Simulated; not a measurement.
# Tl2Fe2Sb4, r2SCAN0: a self-consistent calculation at fixed positions

Program: an electronic-structure code (development build), plane waves with its own PAW datasets. The cell is a known structure type with other elements put in, then strained and with its atoms displaced. It was generated, and needn't be a real material.

## Input

Lengths are in Å, energies in eV and positions fractional. Keys for the starting density, mixing and convergence are left out.

```yaml
crystal:
  lattice:
    - [0.007422, 5.55784, 0.007733]
    - [6.060011, -2.770773, -0.006939]
    - [2.855312, 2.773881, -6.36612]
  atoms:
    - { symbol: Tl, position: [0.030006, 0.719134, 0.628659] }
    - { symbol: Tl, position: [0.953231, 0.283459, 0.370554] }
    - { symbol: Fe, position: [0.261815, 0.988304, 0.996459] }
    - { symbol: Fe, position: [0.734322, 0.977569, 0.990497] }
    - { symbol: Sb, position: [0.234473, 0.21305, 0.708681] }
    - { symbol: Sb, position: [0.730863, 0.78931, 0.294266] }
    - { symbol: Sb, position: [0.391061, 0.756066, 0.912746] }
    - { symbol: Sb, position: [0.596806, 0.289469, 0.085877] }
kpoints:
  mp_grid: { grid: [3, 2, 2], shift: [0, 0, 0] }
magnetization:
  spin_polarized: false
scf:
  occupations: { method: fermi_dirac }
hamiltonian:
  pseudopotentials: { kind: paw }
  xc: r2scan0
basis:
  ecutwfc: 500
```

## Result

The hybrid ran on the mesh above. Its free energy and density were then corrected to a 4×3×3 mesh, by adding the change that an r2SCAN run showed between the two meshes.

- Free energy: -57867.2035 eV per cell, -7233.4004 eV per atom (its zero depends on the PAW datasets)
- Valence electrons: 118
- k-points at the start of the run: 8
- Spin: not polarised

Electrons near each atom are the smooth valence density's integral over a sphere (radii in Å: Tl 1.40, Fe 1.40, Sb 1.40). The spheres may overlap, only waves up to 11 Å⁻¹ are summed, and the values aren't ionic charges.

| Atom | Electrons |
|---|---|
| Tl 1 | 11.19 |
| Tl 2 | 11.19 |
| Fe 3 | 16.41 |
| Fe 4 | 16.29 |
| Sb 5 | 13.18 |
| Sb 6 | 13.14 |
| Sb 7 | 13.61 |
| Sb 8 | 13.05 |

Long-wave Fourier components of the smooth valence density, as its integral over the cell times exp(-iG·r), in electrons:

| h k l | d, Å | Re | Im |
|---|---|---|---|
| 0 0 1 | 6.369 | 29.8 | 1.33 |
| 0 1 0 | 5.533 | 27.8 | 3.44 |
| 0 1 1 | 5.415 | 23.3 | 6.01 |
| 1 0 1 | 4.947 | 1.33 | 1.26 |
| 1 -1 0 | 4.942 | 0.87 | 0.06 |
| 1 0 0 | 4.372 | -2.57 | 0.20 |
| 1 -1 1 | 4.356 | -4.35 | -2.50 |
| 1 -1 -1 | 3.570 | -16.5 | -1.47 |
| 1 0 2 | 3.564 | -14.5 | -1.35 |
| 0 1 -1 | 3.524 | 27.0 | 0.29 |
| 0 1 2 | 3.433 | 7.88 | 7.46 |
| 1 1 1 | 3.256 | 12.5 | -2.07 |
| 1 -2 0 | 3.246 | 12.6 | 5.81 |
| 0 0 2 | 3.184 | 15.8 | 2.40 |

This state isn't known to be the ground state.
